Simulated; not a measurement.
# HfSnNi, PBE: a self-consistent calculation at fixed positions

Program: an electronic-structure code (development build), plane waves with its own PAW datasets. The cell is disordered. It was generated, and needn't be a real material.

## Input

Lengths are in Å, energies in eV and positions fractional. Keys for the starting density, mixing and convergence are left out.

```yaml
crystal:
  lattice:
    - [3.699299, 0.16765, 0.055334]
    - [-0.158229, 3.9347, 0.326393]
    - [-0.19054, 0.244334, 4.360994]
  atoms:
    - { symbol: Hf, position: [0.693088, 0.202449, 0.881851] }
    - { symbol: Sn, position: [0.783981, 0.650112, 0.344333] }
    - { symbol: Ni, position: [0.228321, 0.140509, 0.38009] }
kpoints:
  mp_grid: { grid: [5, 5, 4], shift: [0.5, 0.0, 0.5] }
magnetization:
  spin_polarized: false
scf:
  occupations: { method: fermi_dirac }
  lower_state_search: "off"
hamiltonian:
  pseudopotentials: { kind: paw }
  xc: pbe
basis:
  ecutwfc: 420
```

## Result

- Free energy: -27584.8137 eV per cell, -9194.9379 eV per atom (its zero depends on the PAW datasets)
- Energy extrapolated to zero smearing: -27584.7700 eV per cell
- Valence electrons: 58
- k-points at the start of the run: 50
- Spin: not polarised

Electrons near each atom are the smooth valence density's integral over a sphere (radii in Å: Hf 1.40, Sn 1.40, Ni 1.38). The spheres may overlap, only waves up to 11 Å⁻¹ are summed, and the values aren't ionic charges.

| Atom | Electrons |
|---|---|
| Hf 1 | 23.87 |
| Sn 2 | 12.52 |
| Ni 3 | 17.65 |

Long-wave Fourier components of the smooth valence density, as the integral over the cell of the density times exp(-iG·r), in electrons:

| h k l | d, Å | Re | Im |
|---|---|---|---|
| 0 0 1 | 4.327 | -1.79 | -5.24 |
| 0 1 0 | 3.912 | 9.68 | -22.8 |
| 1 0 0 | 3.702 | -2.76 | 12.9 |
| 0 1 1 | 3.128 | 10.0 | -6.90 |
| 1 0 -1 | 2.852 | 6.71 | 23.4 |
| 1 0 1 | 2.776 | -19.5 | 10.2 |
| 0 1 -1 | 2.719 | -8.53 | -8.54 |
| 1 1 0 | 2.703 | -2.80 | -2.64 |
| 1 -1 0 | 2.676 | -0.14 | -13.1 |
| 1 -1 -1 | 2.403 | -12.9 | 27.2 |
| 1 1 1 | 2.376 | 3.55 | 32.5 |
| 1 1 -1 | 2.217 | 29.8 | -3.53 |
| 1 -1 1 | 2.167 | -25.8 | -12.6 |
| 0 0 2 | 2.164 | -0.29 | 29.4 |

This state isn't known to be the ground state. Spin polarisation was switched off, and a magnetic state may lie much lower.
